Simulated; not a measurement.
# As4Cd4Na4, PBE: a self-consistent calculation at fixed positions

Program: an electronic-structure code (development build), plane waves with its own PAW datasets. The cell is a crystal's, with a point defect. It was generated, and needn't be a real material.

## Input

Lengths are in Å, energies in eV and positions fractional. Keys for the starting density, mixing and convergence are left out.

```yaml
crystal:
  lattice:
    - [7.334068, -0.014836, -0.047619]
    - [-0.008755, 4.440245, 0.017546]
    - [-0.05056, 0.031569, 7.904234]
  atoms:
    - { symbol: As, position: [0.34887, 0.741178, 0.071845] }
    - { symbol: Cd, position: [0.144082, 0.221417, 0.584863] }
    - { symbol: Cd, position: [0.831662, 0.748501, 0.415276] }
    - { symbol: Cd, position: [0.646913, 0.236879, 0.945059] }
    - { symbol: As, position: [0.724708, 0.772842, 0.113278] }
    - { symbol: As, position: [0.784866, 0.192823, 0.601461] }
    - { symbol: As, position: [0.229597, 0.768875, 0.382237] }
    - { symbol: Cd, position: [0.269713, 0.276773, 0.876051] }
    - { symbol: Na, position: [0.471515, 0.783484, 0.685941] }
    - { symbol: Na, position: [0.02538, 0.263143, 0.182642] }
    - { symbol: Na, position: [0.983791, 0.713498, 0.84897] }
    - { symbol: Na, position: [0.505812, 0.230642, 0.322017] }
kpoints:
  mp_grid: { grid: [3, 4, 3], shift: [0.5, 0.5, 0.5] }
magnetization:
  spin_polarized: false
scf:
  occupations: { method: fermi_dirac }
  lower_state_search: "off"
hamiltonian:
  pseudopotentials: { kind: paw }
  xc: pbe
basis:
  ecutwfc: 420
```

## Result

- Free energy: -58389.5029 eV per cell, -4865.7919 eV per atom (its zero depends on the PAW datasets)
- Energy extrapolated to zero smearing: -58389.4305 eV per cell
- Valence electrons: 176
- k-points at the start of the run: 18
- Spin: not polarised

Electrons near each atom are the smooth valence density's integral over a sphere (radii in Å: As 1.40, Cd 1.40, Na 1.40). The spheres may overlap, only waves up to 11 Å⁻¹ are summed, and the values aren't ionic charges.

| Atom | Electrons |
|---|---|
| As 1 | 13.96 |
| Cd 2 | 18.91 |
| Cd 3 | 18.87 |
| Cd 4 | 18.82 |
| As 5 | 14.17 |
| As 6 | 14.10 |
| As 7 | 14.04 |
| Cd 8 | 18.97 |
| Na 9 | 8.33 |
| Na 10 | 8.31 |
| Na 11 | 8.34 |
| Na 12 | 8.31 |

Long-wave Fourier components of the smooth valence density, as the integral over the cell of the density times exp(-iG·r), in electrons:

| h k l | d, Å | Re | Im |
|---|---|---|---|
| 0 0 1 | 7.904 | 1.61 | 2.48 |
| 1 0 0 | 7.334 | 1.58 | -1.52 |
| 1 0 -1 | 5.411 | -34.9 | -1.08 |
| 1 0 1 | 5.342 | -16.2 | -0.09 |
| 0 1 0 | 4.440 | 8.43 | -7.48 |
| 0 0 2 | 3.952 | 24.0 | 7.21 |
| 0 1 1 | 3.884 | 24.4 | -4.14 |
| 0 1 -1 | 3.858 | -41.8 | -5.32 |
| 1 -1 0 | 3.805 | 6.28 | 5.65 |
| 1 1 0 | 3.792 | -10.8 | 5.85 |
| 2 0 0 | 3.667 | -38.3 | -2.32 |
| 1 0 -2 | 3.498 | -8.37 | 11.4 |
| 1 0 2 | 3.460 | 8.01 | 6.57 |
| 1 -1 -1 | 3.446 | -1.06 | -3.59 |

This state isn't known to be the ground state.
